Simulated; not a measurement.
# IO2Rb2, r2SCAN: a self-consistent calculation at fixed positions

Program: an electronic-structure code (development build), plane waves with its own PAW datasets. The cell is a known structure type with other elements put in, then strained and with its atoms displaced. It was generated, and needn't be a real material.

## Input

Lengths are in Å, energies in eV and positions fractional. Keys for the starting density, mixing and convergence are left out.

```yaml
crystal:
  lattice:
    - [0.011763, 4.302182, 0.041357]
    - [4.393728, 0.011763, -0.05122]
    - [2.290849, 2.085835, -7.756154]
  atoms:
    - { symbol: I, position: [0.993338, 0.034361, 0.985033] }
    - { symbol: O, position: [0.119269, 0.091857, 0.74229] }
    - { symbol: O, position: [0.866204, 0.875549, 0.262086] }
    - { symbol: Rb, position: [0.370571, 0.31766, 0.320736] }
    - { symbol: Rb, position: [0.650439, 0.701919, 0.640497] }
kpoints:
  mp_grid: { grid: [4, 4, 3], shift: [0.5, 0.5, 0.0] }
magnetization:
  spin_polarized: false
scf:
  occupations: { method: fermi_dirac }
  lower_state_search: "off"
hamiltonian:
  pseudopotentials: { kind: paw }
  xc: r2scan
basis:
  ecutwfc: 500
```

## Result

- Free energy: -15220.5471 eV per cell, -3044.1094 eV per atom (its zero depends on the PAW datasets)
- Energy extrapolated to zero smearing: -15220.4705 eV per cell
- Valence electrons: 47
- k-points at the start of the run: 24
- Spin: not polarised

Electrons near each atom are the smooth valence density's integral over a sphere (radii in Å: I 1.40, O 0.95, Rb 1.40). The spheres may overlap, only waves up to 11 Å⁻¹ are summed, and the values aren't ionic charges.

| Atom | Electrons |
|---|---|
| I 1 | 15.25 |
| O 2 | 5.66 |
| O 3 | 5.54 |
| Rb 4 | 7.46 |
| Rb 5 | 7.46 |

Long-wave Fourier components of the smooth valence density, as its integral over the cell times exp(-iG·r), in electrons:

| h k l | d, Å | Re | Im |
|---|---|---|---|
| 0 0 1 | 7.749 | 6.48 | 0.38 |
| 0 1 1 | 4.252 | 11.8 | -1.44 |
| 0 1 0 | 4.201 | 16.5 | -1.55 |
| 1 0 0 | 4.165 | 12.6 | 1.37 |
| 1 0 1 | 4.125 | 15.9 | 1.69 |
| 0 0 2 | 3.874 | -2.96 | 1.43 |
| 0 1 2 | 3.385 | 12.1 | 0.73 |
| 1 0 -1 | 3.337 | 12.7 | -2.73 |
| 0 1 -1 | 3.309 | 12.8 | -5.74 |
| 1 0 2 | 3.275 | 11.7 | 3.88 |
| 1 1 1 | 3.082 | 27.7 | 0.37 |
| 1 -1 0 | 3.065 | 27.0 | 2.02 |
| 1 -1 -1 | 2.879 | 5.91 | 1.87 |
| 1 1 2 | 2.867 | 2.98 | -0.63 |

This state isn't known to be the ground state.
